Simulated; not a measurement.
# Tl2Ir2Br2, revPBE: a self-consistent calculation at fixed positions

Program: an electronic-structure code (development build), plane waves with its own PAW datasets. The cell is a known structure type with other elements put in, at an estimated volume. It was generated, and needn't be a real material.

## Input

Lengths are in Å, energies in eV and positions fractional. Keys for the starting density, mixing and convergence are left out.

```yaml
crystal:
  lattice:
    - [4.050291, 0.0, 0.0]
    - [0.0, 4.050291, 0.0]
    - [0.0, 0.0, 8.379556]
  atoms:
    - { symbol: Tl, position: [0.0, 0.5, 0.153] }
    - { symbol: Tl, position: [0.5, 0.0, 0.847] }
    - { symbol: Ir, position: [0.0, 0.0, 0.0] }
    - { symbol: Ir, position: [0.5, 0.5, 0.0] }
    - { symbol: Br, position: [0.0, 0.5, 0.65] }
    - { symbol: Br, position: [0.5, 0.0, 0.35] }
kpoints:
  mp_grid: { grid: [5, 5, 2], shift: [0.0, 0.0, 0.5] }
magnetization:
  spin_polarized: false
scf:
  occupations: { method: fermi_dirac, width: 0.0151 }
  lower_state_search: "off"
hamiltonian:
  pseudopotentials: { kind: paw }
  xc: revpbe
basis:
  ecutwfc: 420
```

## Result

- Free energy: -52365.7531 eV per cell, -8727.6255 eV per atom (its zero depends on the PAW datasets)
- Energy extrapolated to zero smearing: -52365.7500 eV per cell
- Valence electrons: 74
- k-points at the start of the run: 6
- Spin: not polarised

Electrons near each atom are the smooth valence density's integral over a sphere (radii in Å: Tl 1.40, Ir 1.40, Br 1.40). The spheres may overlap, only waves up to 11 Å⁻¹ are summed, and the values aren't ionic charges.

| Atom | Electrons |
|---|---|
| Tl 1 | 11.99 |
| Tl 2 | 11.99 |
| Ir 3 | 16.57 |
| Ir 4 | 16.57 |
| Br 5 | 5.95 |
| Br 6 | 5.95 |

Long-wave Fourier components of the smooth valence density, as its integral over the cell times exp(-iG·r), in electrons:

| h k l | d, Å | Re | Im |
|---|---|---|---|
| 0 0 1 | 8.380 | 37.6 | 0.00 |
| 0 0 2 | 4.190 | 16.7 | 0.00 |
| 0 1 1 | 3.647 | 0.00 | 7.14 |
| 0 1 -1 | 3.647 | 0.00 | -7.14 |
| 1 0 1 | 3.647 | 0.00 | -7.14 |
| 1 0 -1 | 3.647 | 0.00 | 7.14 |
| 0 1 2 | 2.912 | 0.00 | 17.7 |
| 0 1 -2 | 2.912 | 0.00 | -17.7 |
| 1 0 2 | 2.912 | 0.00 | -17.7 |
| 1 0 -2 | 2.912 | 0.00 | 17.7 |
| 1 1 0 | 2.864 | 0.99 | 0.00 |
| 1 -1 0 | 2.864 | 0.99 | 0.00 |
| 0 0 3 | 2.793 | 10.8 | 0.00 |
| 1 1 1 | 2.710 | 13.6 | 0.00 |

This state isn't known to be the ground state.
